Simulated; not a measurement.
# SnTe3, r2SCANh: a self-consistent calculation at fixed positions

Program: an electronic-structure code (development build), plane waves with its own PAW datasets. The system is an isolated atom, molecule or cluster in a periodic box.

## Input

Lengths are in Å, energies in eV and positions fractional. Keys for the starting density, mixing and convergence are left out.

```yaml
crystal:
  lattice:
    - [14.266808, 0.0, 0.0]
    - [0.0, 12.181, 0.0]
    - [0.0, 0.0, 14.032898]
  atoms:
    - { symbol: Sn, position: [0.533226069, 0.423351594, 0.558292269] }
    - { symbol: Te, position: [0.546809393, 0.435801994, 0.367482591] }
    - { symbol: Te, position: [0.361457571, 0.451800098, 0.601402705] }
    - { symbol: Te, position: [0.638542429, 0.576648406, 0.632517409] }
kpoints:
  mp_grid: { grid: [1, 1, 1], shift: [0, 0, 0] }
magnetization:
  spin_polarized: false
scf:
  occupations: { method: gaussian, width: 0.0142 }
hamiltonian:
  pseudopotentials: { kind: paw }
  xc: r2scanh
basis:
  ecutwfc: 500
```

## Result

- Free energy: -27019.0234 eV per cell, -6754.7558 eV per atom (its zero depends on the PAW datasets)
- Valence electrons: 62
- k-points at the start of the run: 1
- Spin: not polarised

Electrons near each atom are the smooth valence density's integral over a sphere (radii in Å: Sn 1.40, Te 1.40). The spheres may overlap, only waves up to 11 Å⁻¹ are summed, and the values aren't ionic charges.

| Atom | Electrons |
|---|---|
| Sn 1 | 12.30 |
| Te 2 | 13.96 |
| Te 3 | 14.04 |
| Te 4 | 14.00 |

Long-wave Fourier components of the smooth valence density, as its integral over the cell times exp(-iG·r), in electrons:

| h k l | d, Å | Re | Im |
|---|---|---|---|
| 1 0 0 | 14.267 | -48.2 | 7.29 |
| 0 0 1 | 14.033 | -46.0 | 14.0 |
| 0 1 0 | 12.181 | -54.3 | -9.65 |
| 1 0 1 | 10.004 | 36.7 | -10.8 |
| 1 0 -1 | 10.004 | 35.5 | 2.91 |
| 1 1 0 | 9.264 | 36.4 | 4.19 |
| 1 -1 0 | 9.264 | 47.9 | -15.4 |
| 0 1 1 | 9.199 | 35.7 | -3.86 |
| 0 1 -1 | 9.199 | 45.0 | 20.7 |
| 1 1 1 | 7.731 | -25.1 | -6.05 |
| 1 1 -1 | 7.731 | -30.3 | -4.66 |
| 1 -1 1 | 7.731 | -40.1 | 23.6 |
| 1 -1 -1 | 7.731 | -30.9 | -1.43 |
| 2 0 0 | 7.133 | 18.3 | -12.8 |

This state isn't known to be the ground state.
